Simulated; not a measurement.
# F6CoPt, PBEsol with spin-orbit coupling: a self-consistent calculation at fixed positions

Program: an electronic-structure code (development build), plane waves with its own PAW datasets. The cell is a known structure type with other elements put in, at an estimated volume. It was generated, and needn't be a real material.

## Input

Lengths are in Å, energies in eV and positions fractional. Keys for the starting density, mixing and convergence are left out.

```yaml
crystal:
  lattice:
    - [4.830448, 0.0, 0.0]
    - [-2.415224, 4.183293, 0.0]
    - [-2.415224, 1.394431, 4.600469]
  atoms:
    - { symbol: F, position: [0.248, 0.085, 0.787] }
    - { symbol: F, position: [0.915, 0.376, 0.787] }
    - { symbol: F, position: [0.624, 0.752, 0.787] }
    - { symbol: F, position: [0.752, 0.915, 0.213] }
    - { symbol: F, position: [0.085, 0.624, 0.213] }
    - { symbol: F, position: [0.376, 0.248, 0.213] }
    - { symbol: Co, position: [0.5, 0.5, 0.5], spin: 3, spin_axis: [-0.31441, -0.16544, 0.93476] }
    - { symbol: Pt, position: [0.0, 0.0, 0.0] }
kpoints:
  mp_grid: { grid: [5, 5, 4], shift: [0.0, 0.0, 0.5] }
magnetization:
  noncollinear: true
  spin_orbit: true
scf:
  occupations: { method: gaussian, width: 0.0899 }
hamiltonian:
  pseudopotentials: { kind: paw_fr }
  xc: pbesol
basis:
  ecutwfc: 420
```

## Result

- Free energy: -22306.6811 eV per cell, -2788.3351 eV per atom (its zero depends on the PAW datasets)
- Energy extrapolated to zero smearing: -22306.6810 eV per cell
- Valence electrons: 77
- k-points at the start of the run: 50
- Spin: spinor wavefunctions
- Total spin moment of the cell: about (-0.9, -2.8, 0.2) μB

Electrons near each atom are the smooth valence density's integral over a sphere (radii in Å: F 0.96, Co 1.39, Pt 1.40). The spheres may overlap, only waves up to 11 Å⁻¹ are summed, and the values aren't ionic charges. The spin moments are the program's own, under a smooth weight round each atom that overlaps its neighbours', so an atom can show some of a neighbour's spin and they needn't add up to the total.

| Atom | Electrons | Spin moment (x, y, z), μB |
|---|---|---|
| F 1 | 6.83 | -0.04, -0.10, 0.01 |
| F 2 | 6.83 | -0.04, -0.10, 0.00 |
| F 3 | 6.83 | -0.04, -0.10, 0.01 |
| F 4 | 6.83 | -0.04, -0.10, 0.01 |
| F 5 | 6.83 | -0.04, -0.10, 0.00 |
| F 6 | 6.83 | -0.04, -0.10, 0.01 |
| Co 7 | 16.21 | -0.79, -2.39, 0.14 |
| Pt 8 | 19.30 | -0.04, -0.07, 0.00 |

Long-wave Fourier components of the smooth valence density, as its integral over the cell times exp(-iG·r), in electrons:

| h k l | d, Å | Re | Im |
|---|---|---|---|
| 0 0 1 | 4.601 | 8.19 | 0.00 |
| 0 1 0 | 4.003 | 1.05 | 0.00 |
| 1 -1 -1 | 4.003 | 1.05 | 0.00 |
| 1 0 0 | 4.003 | 1.05 | 0.00 |
| 0 1 1 | 3.577 | 28.2 | 0.00 |
| 1 0 -1 | 3.577 | 28.2 | 0.00 |
| 1 -1 0 | 3.577 | 28.2 | 0.00 |
| 0 1 -1 | 2.662 | 19.4 | 0.00 |
| 1 -1 -2 | 2.662 | 19.4 | 0.00 |
| 1 0 1 | 2.662 | 19.4 | 0.00 |
| 1 1 0 | 2.415 | 5.67 | 0.00 |
| 1 -2 -1 | 2.415 | 5.67 | 0.00 |
| 2 -1 -1 | 2.415 | 5.67 | 0.00 |
| 0 1 2 | 2.304 | -3.28 | 0.00 |

This state isn't known to be the ground state.
